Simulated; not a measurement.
# Sr4Cu2Al6, PBEsol: a self-consistent calculation at fixed positions

Program: an electronic-structure code (development build), plane waves with its own PAW datasets. The cell is a known structure type with other elements put in, at an estimated volume. It was generated, and needn't be a real material.

## Input

Lengths are in Å, energies in eV and positions fractional. Keys for the starting density, mixing and convergence are left out.

```yaml
crystal:
  lattice:
    - [6.32218608, 0.0, 0.0]
    - [-3.16109304, 5.4751786, 0.0]
    - [0.0, 0.0, 10.06404595]
  atoms:
    - { symbol: Sr, position: [0.3333, 0.6667, 0.05962], spin: 0.0 }
    - { symbol: Sr, position: [0.6666, 0.3333, 0.55962], spin: 0.0 }
    - { symbol: Sr, position: [0.3333, 0.6667, 0.44038], spin: 0.0 }
    - { symbol: Sr, position: [0.6667, 0.3334, 0.94038], spin: 0.0 }
    - { symbol: Cu, position: [0.0, 0.0, 0.0], spin: 1.0 }
    - { symbol: Cu, position: [0.0, 0.0, 0.5], spin: 1.0 }
    - { symbol: Al, position: [0.8336, 0.6672, 0.25], spin: 0.0 }
    - { symbol: Al, position: [0.1664, 0.8336, 0.75], spin: 0.0 }
    - { symbol: Al, position: [0.3328, 0.1664, 0.25], spin: 0.0 }
    - { symbol: Al, position: [0.1664, 0.3328, 0.75], spin: 0.0 }
    - { symbol: Al, position: [0.8336, 0.1664, 0.25], spin: 0.0 }
    - { symbol: Al, position: [0.6672, 0.8336, 0.75], spin: 0.0 }
kpoints:
  mp_grid: { grid: [4, 4, 2], shift: [0.0, 0.0, 0.5] }
magnetization:
  spin_polarized: true
scf:
  occupations: { method: fermi_dirac }
hamiltonian:
  pseudopotentials: { kind: paw }
  xc: pbesol
basis:
  ecutwfc: 420
```

## Result

- Free energy: -30293.1480 eV per cell, -2524.4290 eV per atom (its zero depends on the PAW datasets)
- Energy extrapolated to zero smearing: -30293.0343 eV per cell
- Valence electrons: 96
- k-points at the start of the run: 10
- Spin: collinear, with every site's spin moment under 0.01 μB

Electrons near each atom are the smooth valence density's integral over a sphere (radii in Å: Sr 1.40, Cu 1.40, Al 1.40). The spheres may overlap, only waves up to 11 Å⁻¹ are summed, and the values aren't ionic charges.

| Atom | Electrons |
|---|---|
| Sr 1 | 8.00 |
| Sr 2 | 8.00 |
| Sr 3 | 8.00 |
| Sr 4 | 8.00 |
| Cu 5 | 18.08 |
| Cu 6 | 18.08 |
| Al 7 | 1.74 |
| Al 8 | 1.74 |
| Al 9 | 1.74 |
| Al 10 | 1.74 |
| Al 11 | 1.74 |
| Al 12 | 1.74 |

Long-wave Fourier components of the smooth valence density, as its integral over the cell times exp(-iG·r), in electrons:

| h k l | d, Å | Re | Im |
|---|---|---|---|
| 1 0 0 | 5.475 | 21.8 | 0.00 |
| 0 1 0 | 5.475 | 21.8 | 0.00 |
| 1 -1 0 | 5.475 | 21.8 | 0.00 |
| 0 0 2 | 5.032 | 45.0 | 0.00 |
| 1 0 1 | 4.809 | -6.02 | 0.00 |
| 1 0 -1 | 4.809 | 6.03 | 0.00 |
| 0 1 1 | 4.809 | 6.02 | 0.00 |
| 0 1 -1 | 4.809 | -6.03 | 0.00 |
| 1 -1 1 | 4.809 | 6.03 | 0.00 |
| 1 -1 -1 | 4.809 | -6.03 | 0.00 |
| 0 1 2 | 3.705 | 22.4 | 0.00 |
| 0 1 -2 | 3.705 | 22.5 | 0.00 |
| 1 0 2 | 3.705 | 22.4 | 0.00 |
| 1 0 -2 | 3.705 | 22.5 | 0.00 |

This state isn't known to be the ground state.
